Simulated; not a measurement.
# BBi2Te4, PBE: a self-consistent calculation at fixed positions

Program: an electronic-structure code (development build), plane waves with its own PAW datasets. The cell is a known structure type with other elements put in, then strained and with its atoms displaced. It was generated, and needn't be a real material.

## Input

Lengths are in Å, energies in eV and positions fractional. Keys for the starting density, mixing and convergence are left out.

```yaml
crystal:
  lattice:
    - [2.151627, 3.73072, -0.014252]
    - [-2.164317, 3.738046, -0.013167]
    - [0.000816, -2.539403, 13.572948]
  atoms:
    - { symbol: B, position: [0.971754, 0.007607, 0.000394] }
    - { symbol: Bi, position: [0.428978, 0.464088, 0.275864] }
    - { symbol: Bi, position: [0.571518, 0.565208, 0.725276] }
    - { symbol: Te, position: [0.147673, 0.141173, 0.400074] }
    - { symbol: Te, position: [0.858659, 0.823845, 0.595119] }
    - { symbol: Te, position: [0.287799, 0.297822, 0.877851] }
    - { symbol: Te, position: [0.762905, 0.677617, 0.121495] }
kpoints:
  mp_grid: { grid: [5, 5, 2], shift: [0.0, 0.5, 0.5] }
magnetization:
  spin_polarized: false
scf:
  occupations: { method: fermi_dirac, width: 0.1368 }
  lower_state_search: "off"
hamiltonian:
  pseudopotentials: { kind: paw }
  xc: pbe
basis:
  ecutwfc: 420
```

## Result

- Free energy: -52866.2075 eV per cell, -7552.3154 eV per atom (its zero depends on the PAW datasets)
- Energy extrapolated to zero smearing: -52866.0877 eV per cell
- Valence electrons: 97
- k-points at the start of the run: 25
- Spin: not polarised

Electrons near each atom are the smooth valence density's integral over a sphere (radii in Å: B 1.15, Bi 1.40, Te 1.40). The spheres may overlap, only waves up to 11 Å⁻¹ are summed, and the values aren't ionic charges.

| Atom | Electrons |
|---|---|
| B 1 | 1.97 |
| Bi 2 | 12.74 |
| Bi 3 | 12.71 |
| Te 4 | 14.07 |
| Te 5 | 14.05 |
| Te 6 | 13.97 |
| Te 7 | 13.98 |

Long-wave Fourier components of the smooth valence density, as its integral over the cell times exp(-iG·r), in electrons:

| h k l | d, Å | Re | Im |
|---|---|---|---|
| 0 0 1 | 13.563 | -4.68 | -0.32 |
| 0 0 2 | 6.782 | -11.2 | 0.45 |
| 0 0 3 | 4.521 | 2.12 | 0.09 |
| 0 1 0 | 3.725 | -12.6 | 2.25 |
| 1 1 -1 | 3.721 | -3.20 | 3.53 |
| 1 0 0 | 3.714 | -3.70 | 0.30 |
| 0 1 -1 | 3.683 | -8.74 | -2.24 |
| 1 0 -1 | 3.673 | -4.84 | 2.95 |
| 1 1 0 | 3.668 | -11.5 | -0.09 |
| 1 1 -2 | 3.514 | -19.6 | -1.10 |
| 0 1 1 | 3.509 | -12.9 | -1.60 |
| 1 0 1 | 3.498 | -10.7 | -1.74 |
| 0 1 -2 | 3.404 | -16.4 | -3.71 |
| 1 0 -2 | 3.397 | -17.2 | 4.25 |

This state isn't known to be the ground state.
